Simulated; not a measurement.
# RuSiGe2Nd, r2SCAN: a self-consistent calculation at fixed positions

Program: an electronic-structure code (development build), plane waves with its own PAW datasets. The cell is a crystal's, with a point defect. It was generated, and needn't be a real material.

## Input

Lengths are in Å, energies in eV and positions fractional. Keys for the starting density, mixing and convergence are left out.

```yaml
crystal:
  lattice:
    - [0.054331, 4.306051, 0.026148]
    - [4.214261, 0.054331, 0.000545]
    - [2.133662, 2.149786, -5.050114]
  atoms:
    - { symbol: Ru, position: [0.856872, 0.228491, 0.429167] }
    - { symbol: Si, position: [0.24657, 0.749705, 0.535788] }
    - { symbol: Ge, position: [0.40998, 0.390582, 0.210334] }
    - { symbol: Ge, position: [0.617796, 0.644609, 0.723808] }
    - { symbol: Nd, position: [0.077305, 0.944249, 0.987325] }
kpoints:
  mp_grid: { grid: [5, 5, 4], shift: [0.0, 0.0, 0.5] }
magnetization:
  spin_polarized: false
scf:
  occupations: { method: fermi_dirac, width: 0.016 }
  lower_state_search: standard
hamiltonian:
  pseudopotentials: { kind: paw }
  xc: r2scan
basis:
  ecutwfc: 500
```

## Result

- Free energy: -22478.3915 eV per cell, -4495.6783 eV per atom (its zero depends on the PAW datasets)
- Energy extrapolated to zero smearing: -22478.3844 eV per cell
- Valence electrons: 62
- k-points at the start of the run: 50
- Spin: not polarised

Electrons near each atom are the smooth valence density's integral over a sphere (radii in Å: Ru 1.40, Si 1.40, Ge 1.40, Nd 1.40). The spheres may overlap, only waves up to 11 Å⁻¹ are summed, and the values aren't ionic charges.

| Atom | Electrons |
|---|---|
| Ru 1 | 15.40 |
| Si 2 | 3.52 |
| Ge 3 | 13.45 |
| Ge 4 | 13.49 |
| Nd 5 | 11.60 |

Long-wave Fourier components of the smooth valence density, as its integral over the cell times exp(-iG·r), in electrons:

| h k l | d, Å | Re | Im |
|---|---|---|---|
| 0 0 1 | 5.063 | -3.20 | -4.16 |
| 1 0 0 | 3.979 | -2.32 | 4.85 |
| 1 0 1 | 3.945 | -8.38 | -14.9 |
| 0 1 0 | 3.890 | -5.65 | -5.16 |
| 0 1 1 | 3.890 | -15.5 | 10.1 |
| 1 1 1 | 3.050 | 15.2 | 0.96 |
| 1 -1 0 | 2.973 | 15.6 | 2.67 |
| 1 0 -1 | 2.672 | 6.58 | -8.99 |
| 1 0 2 | 2.641 | 15.6 | 10.2 |
| 0 1 -1 | 2.634 | 19.6 | 5.05 |
| 0 1 2 | 2.634 | 23.1 | 2.29 |
| 1 1 0 | 2.623 | 15.4 | -5.53 |
| 1 1 2 | 2.603 | 13.1 | 2.61 |
| 1 -1 -1 | 2.573 | 9.44 | -12.4 |

This state isn't known to be the ground state.
